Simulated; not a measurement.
# Ni2As2, r2SCAN: a self-consistent calculation at fixed positions

Program: an electronic-structure code (development build), plane waves with its own PAW datasets. The cell is a known structure type with other elements put in, at an estimated volume. It was generated, and needn't be a real material.

## Input

Lengths are in Å, energies in eV and positions fractional. Keys for the starting density, mixing and convergence are left out.

```yaml
crystal:
  lattice:
    - [2.68755346, 2.68755346, 0.0]
    - [-2.68755346, 2.68755346, 0.0]
    - [0.0, 0.0, 5.37510692]
  atoms:
    - { symbol: Ni, position: [0.0, 0.0, 0.0], spin: 2.0 }
    - { symbol: Ni, position: [0.5, 0.5, 0.5], spin: 2.0 }
    - { symbol: As, position: [0.5, 0.0, 0.25] }
    - { symbol: As, position: [0.0, 0.5, 0.75] }
kpoints:
  mp_grid: { grid: [5, 5, 4], shift: [0.5, 0.5, 0.0] }
magnetization:
  spin_polarized: true
scf:
  occupations: { method: fermi_dirac }
hamiltonian:
  pseudopotentials: { kind: paw }
  xc: r2scan
basis:
  ecutwfc: 500
```

## Result

- Free energy: -21419.5282 eV per cell, -5354.8820 eV per atom (its zero depends on the PAW datasets)
- Energy extrapolated to zero smearing: -21419.4835 eV per cell
- Valence electrons: 66
- k-points at the start of the run: 18
- Spin: collinear, with every site's spin moment under 0.01 μB

Electrons near each atom are the smooth valence density's integral over a sphere (radii in Å: Ni 1.38, As 1.40). The spheres may overlap, only waves up to 11 Å⁻¹ are summed, and the values aren't ionic charges.

| Atom | Electrons |
|---|---|
| Ni 1 | 17.80 |
| Ni 2 | 17.80 |
| As 3 | 14.18 |
| As 4 | 14.18 |

Long-wave Fourier components of the smooth valence density, as the integral over the cell of the density times exp(-iG·r), in electrons:

| h k l | d, Å | Re | Im |
|---|---|---|---|
| 0 1 1 | 3.103 | 27.6 | -20.4 |
| 0 1 -1 | 3.103 | 27.6 | 20.4 |
| 1 0 1 | 3.103 | 27.6 | 20.4 |
| 1 0 -1 | 3.103 | 27.6 | -20.4 |
| 1 -1 0 | 2.688 | 7.13 | 0.00 |
| 0 0 2 | 2.688 | 7.13 | 0.00 |
| 1 1 0 | 2.688 | 7.13 | 0.00 |
| 1 -1 2 | 1.900 | 33.6 | 0.00 |
| 1 -1 -2 | 1.900 | 33.6 | 0.00 |
| 2 0 0 | 1.900 | 33.6 | 0.00 |
| 0 2 0 | 1.900 | 33.6 | 0.00 |
| 1 1 2 | 1.900 | 33.6 | 0.00 |
| 1 1 -2 | 1.900 | 33.6 | 0.00 |
| 2 -1 1 | 1.621 | 17.1 | -11.2 |

This state isn't known to be the ground state.
